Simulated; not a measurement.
# La3Ni2N3B2, PBE: a self-consistent calculation at fixed positions

Program: an electronic-structure code (development build), plane waves with its own PAW datasets. The cell is strained, with displaced atoms. It was generated, and needn't be a real material.

## Input

Lengths are in Å, energies in eV and positions fractional. Keys for the starting density, mixing and convergence are left out.

```yaml
crystal:
  lattice:
    - [0.028716, 3.710058, -0.005372]
    - [3.722787, 0.028716, 0.040877]
    - [1.763065, 1.884195, -10.465871]
  atoms:
    - { symbol: La, position: [0.376634, 0.388503, 0.252653] }
    - { symbol: La, position: [0.579931, 0.600395, 0.74016] }
    - { symbol: Ni, position: [0.216681, 0.807465, 0.496716] }
    - { symbol: Ni, position: [0.757056, 0.266767, 0.482577] }
    - { symbol: "N", position: [0.086964, 0.133654, 0.761119] }
    - { symbol: "N", position: [0.836618, 0.856858, 0.243337] }
    - { symbol: La, position: [0.991534, 0.973391, 0.993034] }
    - { symbol: "N", position: [0.495068, 0.506335, 0.998457] }
    - { symbol: B, position: [0.168738, 0.188247, 0.61368] }
    - { symbol: B, position: [0.805591, 0.822474, 0.385906] }
kpoints:
  mp_grid: { grid: [5, 5, 2], shift: [0.0, 0.0, 0.0] }
magnetization:
  spin_polarized: false
scf:
  occupations: { method: gaussian, width: 0.2517 }
  lower_state_search: "off"
hamiltonian:
  pseudopotentials: { kind: paw }
  xc: pbe
basis:
  ecutwfc: 420
```

## Result

- Free energy: -31902.9743 eV per cell, -3190.2974 eV per atom (its zero depends on the PAW datasets)
- Energy extrapolated to zero smearing: -31902.8998 eV per cell
- Valence electrons: 90
- k-points at the start of the run: 26
- Spin: not polarised

Electrons near each atom are the smooth valence density's integral over a sphere (radii in Å: La 1.40, Ni 1.38, N 1.02, B 1.15). The spheres may overlap, only waves up to 11 Å⁻¹ are summed, and the values aren't ionic charges.

| Atom | Electrons |
|---|---|
| La 1 | 8.34 |
| La 2 | 8.31 |
| Ni 3 | 17.95 |
| Ni 4 | 17.92 |
| N 5 | 4.98 |
| N 6 | 4.99 |
| La 7 | 8.33 |
| N 8 | 4.72 |
| B 9 | 3.12 |
| B 10 | 3.30 |

Long-wave Fourier components of the smooth valence density, as its integral over the cell times exp(-iG·r), in electrons:

| h k l | d, Å | Re | Im |
|---|---|---|---|
| 0 0 1 | 10.482 | -24.6 | -1.83 |
| 0 0 2 | 5.241 | 21.0 | 4.54 |
| 0 1 0 | 3.678 | 2.99 | 0.02 |
| 1 0 1 | 3.655 | -0.33 | 0.45 |
| 1 0 0 | 3.651 | 3.40 | 0.75 |
| 0 1 1 | 3.651 | -2.77 | 1.81 |
| 0 0 3 | 3.494 | -17.6 | -4.63 |
| 0 1 -1 | 3.315 | -3.42 | 1.40 |
| 1 0 2 | 3.281 | 2.66 | 0.97 |
| 1 0 -1 | 3.272 | -5.69 | -0.90 |
| 0 1 2 | 3.256 | 7.89 | 1.31 |
| 0 1 -2 | 2.814 | 4.01 | -0.30 |
| 1 0 3 | 2.783 | 0.86 | 0.31 |
| 1 0 -2 | 2.774 | 8.43 | -1.16 |

This state isn't known to be the ground state.
